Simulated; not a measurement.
# Cs2Li2S2O8, r2SCAN: a self-consistent calculation at fixed positions

Program: an electronic-structure code (development build), plane waves with its own PAW datasets. The cell is a known structure type with other elements put in, at an estimated volume. It was generated, and needn't be a real material.

## Input

Lengths are in Å, energies in eV and positions fractional. Keys for the starting density, mixing and convergence are left out.

```yaml
crystal:
  lattice:
    - [2.721646, 4.714024, 0.0]
    - [-2.721646, 4.714024, 0.0]
    - [0.0, 0.0, 9.048085]
  atoms:
    - { symbol: Cs, position: [0.0, 0.0, 0.0] }
    - { symbol: Cs, position: [0.0, 0.0, 0.5] }
    - { symbol: Li, position: [0.33333, 0.33334, 0.311] }
    - { symbol: Li, position: [0.66667, 0.66666, 0.811] }
    - { symbol: S, position: [0.33333, 0.33334, 0.70785] }
    - { symbol: S, position: [0.66667, 0.66666, 0.20785] }
    - { symbol: O, position: [0.33333, 0.33334, 0.5411] }
    - { symbol: O, position: [0.66667, 0.66666, 0.0411] }
    - { symbol: O, position: [0.3589, 0.0622, 0.7615] }
    - { symbol: O, position: [0.9378, 0.4211, 0.2615] }
    - { symbol: O, position: [0.5789, 0.3589, 0.7615] }
    - { symbol: O, position: [0.6411, 0.9378, 0.2615] }
    - { symbol: O, position: [0.0622, 0.5789, 0.7615] }
    - { symbol: O, position: [0.4211, 0.6411, 0.2615] }
kpoints:
  mp_grid: { grid: [4, 4, 2], shift: [0.0, 0.0, 0.5] }
magnetization:
  spin_polarized: false
scf:
  occupations: { method: fermi_dirac }
  lower_state_search: "off"
hamiltonian:
  pseudopotentials: { kind: paw }
  xc: r2scan
basis:
  ecutwfc: 500
```

## Result

- Free energy: -18150.0794 eV per cell, -1296.4342 eV per atom (its zero depends on the PAW datasets)
- Energy extrapolated to zero smearing: -18150.0794 eV per cell
- Valence electrons: 84
- k-points at the start of the run: 4
- Spin: not polarised

Electrons near each atom are the smooth valence density's integral over a sphere (radii in Å: Cs 1.40, Li 1.40, S 1.32, O 0.95). The spheres may overlap, only waves up to 11 Å⁻¹ are summed, and the values aren't ionic charges.

| Atom | Electrons |
|---|---|
| Cs 1 | 6.71 |
| Cs 2 | 6.71 |
| Li 3 | 3.14 |
| Li 4 | 3.14 |
| S 5 | 9.81 |
| S 6 | 9.81 |
| O 7 | 5.93 |
| O 8 | 5.93 |
| O 9 | 5.95 |
| O 10 | 5.95 |
| O 11 | 5.95 |
| O 12 | 5.95 |
| O 13 | 5.95 |
| O 14 | 5.95 |

Long-wave Fourier components of the smooth valence density, as its integral over the cell times exp(-iG·r), in electrons:

| h k l | d, Å | Re | Im |
|---|---|---|---|
| 0 1 0 | 4.714 | -6.80 | 0.00 |
| 1 1 0 | 4.714 | -6.80 | 0.00 |
| 1 0 0 | 4.714 | -6.80 | 0.00 |
| 0 0 2 | 4.524 | -21.5 | -1.29 |
| 0 1 1 | 4.181 | 11.8 | 11.3 |
| 0 1 -1 | 4.181 | -11.8 | 11.3 |
| 1 0 1 | 4.181 | 11.8 | 11.3 |
| 1 0 -1 | 4.181 | -11.8 | 11.3 |
| 1 1 1 | 4.181 | -11.8 | -11.3 |
| 1 1 -1 | 4.181 | 11.8 | -11.3 |
| 0 1 2 | 3.264 | 11.9 | 1.46 |
| 0 1 -2 | 3.264 | 11.9 | -1.46 |
| 1 1 2 | 3.264 | 11.9 | 1.46 |
| 1 1 -2 | 3.264 | 11.9 | -1.46 |

This state isn't known to be the ground state.
